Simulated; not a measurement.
# TiIn3Eu, a composed functional: a self-consistent calculation at fixed positions

Program: an electronic-structure code (development build), plane waves with its own PAW datasets. The cell is a known structure type with other elements put in, then strained and with its atoms displaced. It was generated, and needn't be a real material.

## Input

Lengths are in Å, energies in eV and positions fractional. Keys for the starting density, mixing and convergence are left out.

```yaml
crystal:
  lattice:
    - [4.647991, 0.009819, -0.003503]
    - [0.009819, 4.732507, 0.014747]
    - [-0.003503, 0.014747, 4.758639]
  atoms:
    - { symbol: Ti, position: [0.521318, 0.468766, 0.506862] }
    - { symbol: In, position: [0.410438, 0.487028, 0.995949] }
    - { symbol: In, position: [0.026741, 0.478933, 0.441594] }
    - { symbol: In, position: [0.501839, 0.966733, 0.460951] }
    - { symbol: Eu, position: [0.962655, 0.014847, 0.009825] }
kpoints:
  mp_grid: { grid: [4, 4, 4], shift: [0.0, 0.0, 0.5] }
magnetization:
  spin_polarized: false
scf:
  occupations: { method: fermi_dirac }
  lower_state_search: "off"
hamiltonian:
  pseudopotentials: { kind: paw }
  xc:
    exchange: { pbe: { weight: 1.0, kappa: 0.97, mu: 0.1238 } }
    correlation: pbesol
basis:
  ecutwfc: 420
```

## Result

- Free energy: -27711.5410 eV per cell, -5542.3082 eV per atom (its zero depends on the PAW datasets)
- Energy extrapolated to zero smearing: -27711.0784 eV per cell
- Valence electrons: 68
- k-points at the start of the run: 32
- Spin: not polarised

Electrons near each atom are the smooth valence density's integral over a sphere (radii in Å: Ti 1.40, In 1.40, Eu 1.40). The spheres may overlap, only waves up to 11 Å⁻¹ are summed, and the values aren't ionic charges.

| Atom | Electrons |
|---|---|
| Ti 1 | 11.92 |
| In 2 | 11.88 |
| In 3 | 11.97 |
| In 4 | 11.89 |
| Eu 5 | 14.79 |

Long-wave Fourier components of the smooth valence density, as its integral over the cell times exp(-iG·r), in electrons:

| h k l | d, Å | Re | Im |
|---|---|---|---|
| 0 0 1 | 4.759 | -5.92 | -6.30 |
| 0 1 0 | 4.732 | -6.82 | -3.20 |
| 1 0 0 | 4.648 | -5.69 | -2.65 |
| 0 1 1 | 3.366 | 9.94 | -0.98 |
| 0 1 -1 | 3.345 | 9.84 | -0.53 |
| 1 0 -1 | 3.328 | 11.7 | 0.25 |
| 1 1 0 | 3.323 | 8.58 | 5.59 |
| 1 0 1 | 3.322 | 11.3 | -3.90 |
| 1 -1 0 | 3.309 | 8.82 | 8.83 |
| 1 1 1 | 2.729 | 20.1 | 9.99 |
| 1 -1 -1 | 2.724 | 19.3 | 0.91 |
| 1 1 -1 | 2.720 | 20.6 | 2.01 |
| 1 -1 1 | 2.710 | 21.8 | 8.66 |
| 0 0 2 | 2.379 | 28.9 | 5.67 |

This state isn't known to be the ground state.
